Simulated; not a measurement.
# Au4Ba2P8, PBEsol: a self-consistent calculation at fixed positions

Program: an electronic-structure code (development build), plane waves with its own PAW datasets. The cell is disordered. It was generated, and needn't be a real material.

## Input

Lengths are in Å, energies in eV and positions fractional. Keys for the starting density, mixing and convergence are left out.

```yaml
crystal:
  lattice:
    - [7.071615, 0.054102, -0.314738]
    - [0.756517, 7.506548, 0.146066]
    - [0.418844, 0.137745, 6.355065]
  atoms:
    - { symbol: Au, position: [0.935531, 0.591111, 0.035966] }
    - { symbol: Au, position: [0.299851, 0.574409, 0.813062] }
    - { symbol: Au, position: [0.683558, 0.956227, 0.018262] }
    - { symbol: Au, position: [0.179831, 0.63054, 0.390929] }
    - { symbol: Ba, position: [0.259588, 0.231985, 0.167839] }
    - { symbol: Ba, position: [0.707627, 0.653598, 0.552979] }
    - { symbol: P, position: [0.591108, 0.315222, 0.838593] }
    - { symbol: P, position: [0.174047, 0.281556, 0.659477] }
    - { symbol: P, position: [0.030253, 0.864792, 0.721614] }
    - { symbol: P, position: [0.971005, 0.952909, 0.341556] }
    - { symbol: P, position: [0.198836, 0.844586, 0.053264] }
    - { symbol: P, position: [0.857079, 0.163693, 0.637998] }
    - { symbol: P, position: [0.403201, 0.004785, 0.727728] }
    - { symbol: P, position: [0.673029, 0.372326, 0.204731] }
kpoints:
  mp_grid: { grid: [3, 3, 3], shift: [0.5, 0.5, 0.0] }
magnetization:
  spin_polarized: false
scf:
  occupations: { method: methfessel_paxton, width: 0.1271 }
  lower_state_search: "off"
hamiltonian:
  pseudopotentials: { kind: paw }
  xc: pbesol
basis:
  ecutwfc: 420
```

## Result

- Free energy: -69672.5395 eV per cell, -4976.6100 eV per atom (its zero depends on the PAW datasets)
- Energy extrapolated to zero smearing: -69672.5402 eV per cell
- Valence electrons: 136
- k-points at the start of the run: 14
- Spin: not polarised

Electrons near each atom are the smooth valence density's integral over a sphere (radii in Å: Au 1.40, Ba 1.40, P 1.39). The spheres may overlap, only waves up to 11 Å⁻¹ are summed, and the values aren't ionic charges.

| Atom | Electrons |
|---|---|
| Au 1 | 17.71 |
| Au 2 | 17.81 |
| Au 3 | 17.66 |
| Au 4 | 17.77 |
| Ba 5 | 7.40 |
| Ba 6 | 7.36 |
| P 7 | 4.29 |
| P 8 | 4.23 |
| P 9 | 4.36 |
| P 10 | 4.30 |
| P 11 | 4.36 |
| P 12 | 4.25 |
| P 13 | 4.09 |
| P 14 | 4.10 |

Long-wave Fourier components of the smooth valence density, as its integral over the cell times exp(-iG·r), in electrons:

| h k l | d, Å | Re | Im |
|---|---|---|---|
| 0 1 0 | 7.495 | -18.9 | 26.5 |
| 1 0 0 | 7.037 | 13.5 | -10.6 |
| 0 0 1 | 6.362 | 22.2 | 4.06 |
| 1 1 0 | 5.425 | -7.08 | 36.6 |
| 0 1 1 | 4.963 | 6.37 | -1.29 |
| 1 -1 0 | 4.879 | -15.9 | 10.4 |
| 1 0 1 | 4.759 | 1.17 | 3.50 |
| 0 1 -1 | 4.745 | 5.12 | 4.03 |
| 1 0 -1 | 4.681 | -7.21 | 27.1 |
| 1 1 1 | 4.224 | -18.7 | 20.4 |
| 1 1 -1 | 4.038 | -21.3 | 0.51 |
| 1 -1 -1 | 3.906 | 5.92 | -4.89 |
| 1 -1 1 | 3.838 | -17.7 | 4.70 |
| 0 2 0 | 3.748 | 16.4 | -26.4 |

This state isn't known to be the ground state.
